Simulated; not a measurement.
# Ta4Bi8Au3Pd, PBE: a self-consistent calculation at fixed positions

Program: an electronic-structure code (development build), plane waves with its own PAW datasets. The cell is a crystal's, with a point defect. It was generated, and needn't be a real material.

## Input

Lengths are in Å, energies in eV and positions fractional. Keys for the starting density, mixing and convergence are left out.

```yaml
crystal:
  lattice:
    - [8.111188, -0.1473, -0.026211]
    - [-0.113196, 6.250954, -0.016282]
    - [-3.517642, 0.045391, 6.751618]
  atoms:
    - { symbol: Ta, position: [0.473496, 0.483082, 0.188557] }
    - { symbol: Ta, position: [0.497702, 0.996821, 0.295849] }
    - { symbol: Ta, position: [0.501315, 0.498011, 0.807935] }
    - { symbol: Ta, position: [0.482921, 0.015272, 0.696662] }
    - { symbol: Bi, position: [0.183369, 0.746799, 0.103747] }
    - { symbol: Bi, position: [0.811748, 0.247443, 0.423901] }
    - { symbol: Bi, position: [0.800303, 0.260207, 0.901882] }
    - { symbol: Bi, position: [0.189913, 0.748351, 0.588194] }
    - { symbol: Bi, position: [0.74767, 0.736528, 0.646694] }
    - { symbol: Bi, position: [0.276906, 0.241481, 0.869421] }
    - { symbol: Bi, position: [0.282525, 0.228981, 0.369312] }
    - { symbol: Bi, position: [0.726302, 0.760817, 0.13025] }
    - { symbol: Au, position: [0.410077, 0.629431, 0.441119] }
    - { symbol: Pd, position: [0.61581, 0.168478, 0.058862], spin: 1.0 }
    - { symbol: Au, position: [0.603666, 0.353691, 0.568128] }
    - { symbol: Au, position: [0.406498, 0.837365, 0.949384] }
kpoints:
  mp_grid: { grid: [3, 3, 3], shift: [0.5, 0.5, 0.5] }
magnetization:
  spin_polarized: true
scf:
  occupations: { method: methfessel_paxton, width: 0.1704 }
hamiltonian:
  pseudopotentials: { kind: paw }
  xc: pbe
basis:
  ecutwfc: 420
```

## Result

- Free energy: -185300.8637 eV per cell, -11581.3040 eV per atom (its zero depends on the PAW datasets)
- Energy extrapolated to zero smearing: -185300.8642 eV per cell
- Valence electrons: 247
- k-points at the start of the run: 14
- Spin: collinear, with every site's spin moment under 0.01 μB

Electrons near each atom are the smooth valence density's integral over a sphere (radii in Å: Ta 1.40, Bi 1.40, Au 1.40, Pd 1.40). The spheres may overlap, only waves up to 11 Å⁻¹ are summed, and the values aren't ionic charges.

| Atom | Electrons |
|---|---|
| Ta 1 | 11.74 |
| Ta 2 | 11.69 |
| Ta 3 | 11.80 |
| Ta 4 | 11.72 |
| Bi 5 | 13.25 |
| Bi 6 | 13.19 |
| Bi 7 | 13.45 |
| Bi 8 | 13.22 |
| Bi 9 | 13.13 |
| Bi 10 | 13.31 |
| Bi 11 | 13.43 |
| Bi 12 | 13.25 |
| Au 13 | 19.05 |
| Pd 14 | 18.33 |
| Au 15 | 19.23 |
| Au 16 | 18.88 |

Long-wave Fourier components of the smooth valence density, as its integral over the cell times exp(-iG·r), in electrons:

| h k l | d, Å | Re | Im |
|---|---|---|---|
| 1 0 0 | 7.178 | -88.1 | 0.22 |
| 0 0 1 | 6.740 | 0.80 | 1.60 |
| 1 0 -1 | 6.711 | 2.61 | 0.65 |
| 0 1 0 | 6.248 | -3.89 | -2.99 |
| 1 -1 0 | 4.796 | -23.3 | -5.94 |
| 1 -1 -1 | 4.636 | -26.1 | 3.09 |
| 1 1 0 | 4.634 | 29.6 | 2.55 |
| 0 1 -1 | 4.595 | 17.2 | 4.68 |
| 0 1 1 | 4.570 | 21.2 | -1.02 |
| 1 1 -1 | 4.513 | -23.1 | 0.55 |
| 1 0 1 | 4.061 | -5.75 | 1.56 |
| 2 0 -1 | 4.042 | -1.45 | -1.80 |
| 1 0 -2 | 3.806 | -26.4 | 4.27 |
| 2 0 0 | 3.589 | -15.9 | 5.39 |

This state isn't known to be the ground state.
